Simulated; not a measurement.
# HfGe6Fe6, r2SCAN: a self-consistent calculation at fixed positions

Program: an electronic-structure code (development build), plane waves with its own PAW datasets. The cell is strained, with displaced atoms. It was generated, and needn't be a real material.

## Input

Lengths are in Å, energies in eV and positions fractional. Keys for the starting density, mixing and convergence are left out.

```yaml
crystal:
  lattice:
    - [2.499316, 4.453762, -0.295381]
    - [-2.429818, 4.413637, -0.203854]
    - [-0.146668, -0.461886, 8.256927]
  atoms:
    - { symbol: Hf, position: [0.006224, 0.985308, 0.003515] }
    - { symbol: Ge, position: [0.321717, 0.332791, 0.496403] }
    - { symbol: Ge, position: [0.663741, 0.662804, 0.498737] }
    - { symbol: Ge, position: [0.342541, 0.332979, 0.996487] }
    - { symbol: Ge, position: [0.666281, 0.660161, 0.994886] }
    - { symbol: Ge, position: [0.995916, 0.988601, 0.342642] }
    - { symbol: Ge, position: [0.001187, 0.986545, 0.657966] }
    - { symbol: Fe, position: [0.50359, 0.490462, 0.251555] }
    - { symbol: Fe, position: [0.498119, 0.002564, 0.253455] }
    - { symbol: Fe, position: [0.012411, 0.49112, 0.248861] }
    - { symbol: Fe, position: [0.989011, 0.506576, 0.750242] }
    - { symbol: Fe, position: [0.501912, 0.004997, 0.745512] }
    - { symbol: Fe, position: [0.50129, 0.494564, 0.753659] }
kpoints:
  mp_grid: { grid: [4, 4, 3], shift: [0.5, 0.0, 0.5] }
magnetization:
  spin_polarized: false
scf:
  occupations: { method: gaussian, width: 0.2393 }
  lower_state_search: "off"
hamiltonian:
  pseudopotentials: { kind: paw }
  xc: r2scan
basis:
  ecutwfc: 500
```

## Result

- Free energy: -68462.8580 eV per cell, -5266.3737 eV per atom (its zero depends on the PAW datasets)
- Energy extrapolated to zero smearing: -68462.5467 eV per cell
- Valence electrons: 206
- k-points at the start of the run: 24
- Spin: not polarised

Electrons near each atom are the smooth valence density's integral over a sphere (radii in Å: Hf 1.40, Ge 1.40, Fe 1.40). The spheres may overlap, only waves up to 11 Å⁻¹ are summed, and the values aren't ionic charges.

| Atom | Electrons |
|---|---|
| Hf 1 | 23.83 |
| Ge 2 | 13.19 |
| Ge 3 | 13.16 |
| Ge 4 | 13.31 |
| Ge 5 | 13.29 |
| Ge 6 | 13.15 |
| Ge 7 | 13.12 |
| Fe 8 | 16.09 |
| Fe 9 | 16.09 |
| Fe 10 | 16.11 |
| Fe 11 | 16.11 |
| Fe 12 | 16.12 |
| Fe 13 | 16.11 |

Long-wave Fourier components of the smooth valence density, as its integral over the cell times exp(-iG·r), in electrons:

| h k l | d, Å | Re | Im |
|---|---|---|---|
| 0 0 1 | 8.214 | 9.49 | -0.20 |
| 1 1 0 | 4.412 | -5.47 | 3.94 |
| 1 0 0 | 4.325 | -6.19 | -0.48 |
| 0 1 0 | 4.278 | -6.77 | 1.20 |
| 0 0 2 | 4.107 | -23.2 | 1.59 |
| 1 1 -1 | 4.082 | 9.44 | 1.26 |
| 1 0 -1 | 3.970 | 9.52 | 0.46 |
| 0 1 -1 | 3.832 | 8.44 | 1.42 |
| 0 1 1 | 3.758 | 4.95 | 0.23 |
| 1 1 1 | 3.718 | 10.4 | 0.26 |
| 1 0 1 | 3.699 | 5.25 | -0.66 |
| 1 1 -2 | 3.189 | 14.7 | -1.01 |
| 1 0 -2 | 3.114 | 13.9 | 1.20 |
| 0 1 -2 | 2.998 | 12.4 | 4.80 |

This state isn't known to be the ground state.
